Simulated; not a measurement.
# Te4Se2La2, PBE: a self-consistent calculation at fixed positions

Program: an electronic-structure code (development build), plane waves with its own PAW datasets. The cell is strained, with displaced atoms. It was generated, and needn't be a real material.

## Input

Lengths are in Å, energies in eV and positions fractional. Keys for the starting density, mixing and convergence are left out.

```yaml
crystal:
  lattice:
    - [4.253251, -0.005506, -0.046578]
    - [2.142906, -12.424615, 0.060286]
    - [0.046708, 0.028345, -4.336925]
  atoms:
    - { symbol: Te, position: [0.925513, 0.142393, 0.762939] }
    - { symbol: Te, position: [0.083983, 0.852332, 0.275677] }
    - { symbol: Te, position: [0.566217, 0.854914, 0.777573] }
    - { symbol: Te, position: [0.423674, 0.147938, 0.240203] }
    - { symbol: Se, position: [0.294977, 0.406816, 0.746926] }
    - { symbol: Se, position: [0.678547, 0.590581, 0.236303] }
    - { symbol: La, position: [0.180244, 0.647473, 0.750351] }
    - { symbol: La, position: [0.822752, 0.360111, 0.247065] }
kpoints:
  mp_grid: { grid: [4, 2, 4], shift: [0.0, 0.0, 0.5] }
magnetization:
  spin_polarized: false
scf:
  occupations: { method: fermi_dirac }
  lower_state_search: "off"
hamiltonian:
  pseudopotentials: { kind: paw }
  xc: pbe
basis:
  ecutwfc: 420
```

## Result

- Free energy: -51367.7714 eV per cell, -6420.9714 eV per atom (its zero depends on the PAW datasets)
- Energy extrapolated to zero smearing: -51367.7405 eV per cell
- Valence electrons: 118
- k-points at the start of the run: 16
- Spin: not polarised

Electrons near each atom are the smooth valence density's integral over a sphere (radii in Å: Te 1.40, Se 1.40, La 1.40). The spheres may overlap, only waves up to 11 Å⁻¹ are summed, and the values aren't ionic charges.

| Atom | Electrons |
|---|---|
| Te 1 | 14.05 |
| Te 2 | 14.08 |
| Te 3 | 14.08 |
| Te 4 | 14.07 |
| Se 5 | 15.13 |
| Se 6 | 15.15 |
| La 7 | 8.19 |
| La 8 | 8.20 |

Long-wave Fourier components of the smooth valence density, as the integral over the cell of the density times exp(-iG·r), in electrons:

| h k l | d, Å | Re | Im |
|---|---|---|---|
| 0 1 0 | 12.421 | -1.29 | 0.23 |
| 0 2 0 | 6.210 | -6.38 | 0.29 |
| 0 0 1 | 4.336 | 2.86 | 0.01 |
| 1 1 0 | 4.194 | 0.64 | -1.44 |
| 1 0 0 | 4.190 | -4.45 | -2.14 |
| 0 3 0 | 4.140 | -27.9 | -1.19 |
| 0 1 -1 | 4.111 | -4.09 | -1.32 |
| 0 1 1 | 4.077 | 4.74 | 0.19 |
| 1 2 0 | 3.787 | 8.25 | 2.37 |
| 1 -1 0 | 3.779 | 8.41 | 1.01 |
| 0 2 -1 | 3.578 | 12.0 | -2.65 |
| 0 2 1 | 3.533 | -12.1 | -2.18 |
| 1 3 0 | 3.235 | -14.3 | -3.17 |
| 1 -2 0 | 3.226 | -16.4 | 0.23 |

This state isn't known to be the ground state.
